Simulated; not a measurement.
# Eu4Si8, PBE: a self-consistent calculation at fixed positions

Program: an electronic-structure code (development build), plane waves with its own PAW datasets. The cell is disordered. It was generated, and needn't be a real material.

## Input

Lengths are in Å, energies in eV and positions fractional. Keys for the starting density, mixing and convergence are left out.

```yaml
crystal:
  lattice:
    - [6.46697, -0.880112, 0.905672]
    - [1.641792, 5.731227, 0.276872]
    - [0.327665, -1.958996, 6.976982]
  atoms:
    - { symbol: Eu, position: [0.914517, 0.961664, 0.699589] }
    - { symbol: Eu, position: [0.817325, 0.943635, 0.228992] }
    - { symbol: Eu, position: [0.317495, 0.849546, 0.925989] }
    - { symbol: Eu, position: [0.664208, 0.54696, 0.490358] }
    - { symbol: Si, position: [0.411847, 0.257672, 0.312135] }
    - { symbol: Si, position: [0.063159, 0.233485, 0.427923] }
    - { symbol: Si, position: [0.20943, 0.683459, 0.282164] }
    - { symbol: Si, position: [0.021121, 0.455662, 0.037827] }
    - { symbol: Si, position: [0.532197, 0.246716, 0.978632] }
    - { symbol: Si, position: [0.351768, 0.951475, 0.48911] }
    - { symbol: Si, position: [0.749275, 0.613395, 0.898745] }
    - { symbol: Si, position: [0.310582, 0.275111, 0.759349] }
kpoints:
  mp_grid: { grid: [3, 3, 3], shift: [0.0, 0.0, 0.0] }
magnetization:
  spin_polarized: false
scf:
  occupations: { method: fermi_dirac }
  lower_state_search: "off"
hamiltonian:
  pseudopotentials: { kind: paw }
  xc: pbe
basis:
  ecutwfc: 420
```

## Result

- Free energy: -40126.6153 eV per cell, -3343.8846 eV per atom (its zero depends on the PAW datasets)
- Energy extrapolated to zero smearing: -40125.0462 eV per cell
- Valence electrons: 100
- k-points at the start of the run: 14
- Spin: not polarised

Electrons near each atom are the smooth valence density's integral over a sphere (radii in Å: Eu 1.40, Si 1.40). The spheres may overlap, only waves up to 11 Å⁻¹ are summed, and the values aren't ionic charges.

| Atom | Electrons |
|---|---|
| Eu 1 | 14.83 |
| Eu 2 | 14.88 |
| Eu 3 | 14.82 |
| Eu 4 | 14.82 |
| Si 5 | 3.56 |
| Si 6 | 3.35 |
| Si 7 | 3.21 |
| Si 8 | 3.26 |
| Si 9 | 3.31 |
| Si 10 | 3.54 |
| Si 11 | 3.22 |
| Si 12 | 3.38 |

Long-wave Fourier components of the smooth valence density, as its integral over the cell times exp(-iG·r), in electrons:

| h k l | d, Å | Re | Im |
|---|---|---|---|
| 0 0 1 | 6.878 | -3.12 | 2.23 |
| 1 0 0 | 6.309 | 3.08 | 12.3 |
| 0 1 0 | 5.727 | 18.1 | 17.0 |
| 1 0 1 | 5.367 | 7.34 | -15.1 |
| 0 1 -1 | 5.041 | 13.5 | 1.47 |
| 1 1 0 | 4.737 | 13.4 | -1.35 |
| 1 0 -1 | 4.159 | -8.75 | -17.8 |
| 0 1 1 | 3.956 | 8.33 | 8.40 |
| 1 -1 1 | 3.953 | -15.0 | 4.07 |
| 1 1 -1 | 3.924 | -10.7 | -2.99 |
| 1 1 1 | 3.880 | 7.41 | 11.5 |
| 1 -1 0 | 3.873 | 16.1 | -2.06 |
| 0 0 2 | 3.439 | -0.17 | 5.21 |
| 1 0 2 | 3.398 | -6.01 | -20.0 |

This state isn't known to be the ground state.
